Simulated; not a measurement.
# Cu2N2, PBE: a self-consistent calculation at fixed positions

Program: an electronic-structure code (development build), plane waves with its own PAW datasets. The cell is a known structure type with other elements put in, at an estimated volume. It was generated, and needn't be a real material.

## Input

Lengths are in Å, energies in eV and positions fractional. Keys for the starting density, mixing and convergence are left out.

```yaml
crystal:
  lattice:
    - [4.04682225, 2.02341112, 2.02341112]
    - [2.02341112, 4.04682225, 2.02341112]
    - [2.02341112, 2.02341112, 4.04682225]
  atoms:
    - { symbol: Cu, position: [0.0, 0.0, 0.0], spin: 2.0 }
    - { symbol: Cu, position: [0.5, 0.5, 0.5], spin: 2.0 }
    - { symbol: "N", position: [0.25, 0.25, 0.25] }
    - { symbol: "N", position: [0.75, 0.75, 0.75] }
kpoints:
  mp_grid: { grid: [7, 7, 7], shift: [0.0, 0.0, 0.0] }
magnetization:
  spin_polarized: true
scf:
  occupations: { method: fermi_dirac, width: 0.0408 }
hamiltonian:
  pseudopotentials: { kind: paw }
  xc: pbe
basis:
  ecutwfc: 420
```

## Result

- Free energy: -14013.9786 eV per cell, -3503.4946 eV per atom (its zero depends on the PAW datasets)
- Energy extrapolated to zero smearing: -14013.9729 eV per cell
- Valence electrons: 48
- k-points at the start of the run: 44
- Spin: collinear, with every site's spin moment under 0.01 μB

Electrons near each atom are the smooth valence density's integral over a sphere (radii in Å: Cu 1.40, N 1.02). The spheres may overlap, only waves up to 11 Å⁻¹ are summed, and the values aren't ionic charges.

| Atom | Electrons |
|---|---|
| Cu 1 | 19.29 |
| Cu 2 | 19.29 |
| N 3 | 4.86 |
| N 4 | 4.86 |

Long-wave Fourier components of the smooth valence density, as its integral over the cell times exp(-iG·r), in electrons:

| h k l | d, Å | Re | Im |
|---|---|---|---|
| 1 0 1 | 2.336 | 20.1 | 0.00 |
| 1 1 0 | 2.336 | 20.1 | 0.00 |
| 0 1 1 | 2.336 | 20.1 | 0.00 |
| 2 2 2 | 2.336 | 20.1 | 0.00 |
| 2 1 1 | 2.023 | 27.0 | 0.00 |
| 1 1 2 | 2.023 | 27.0 | 0.00 |
| 1 2 1 | 2.023 | 27.0 | 0.00 |
| 0 1 -1 | 1.431 | 17.9 | 0.00 |
| 1 0 -1 | 1.431 | 17.9 | 0.00 |
| 1 -1 0 | 1.431 | 17.9 | 0.00 |
| 3 2 3 | 1.431 | 17.9 | 0.00 |
| 3 3 2 | 1.431 | 17.9 | 0.00 |
| 2 3 3 | 1.431 | 17.9 | 0.00 |
| 2 0 0 | 1.220 | 11.8 | 0.00 |

This state isn't known to be the ground state.
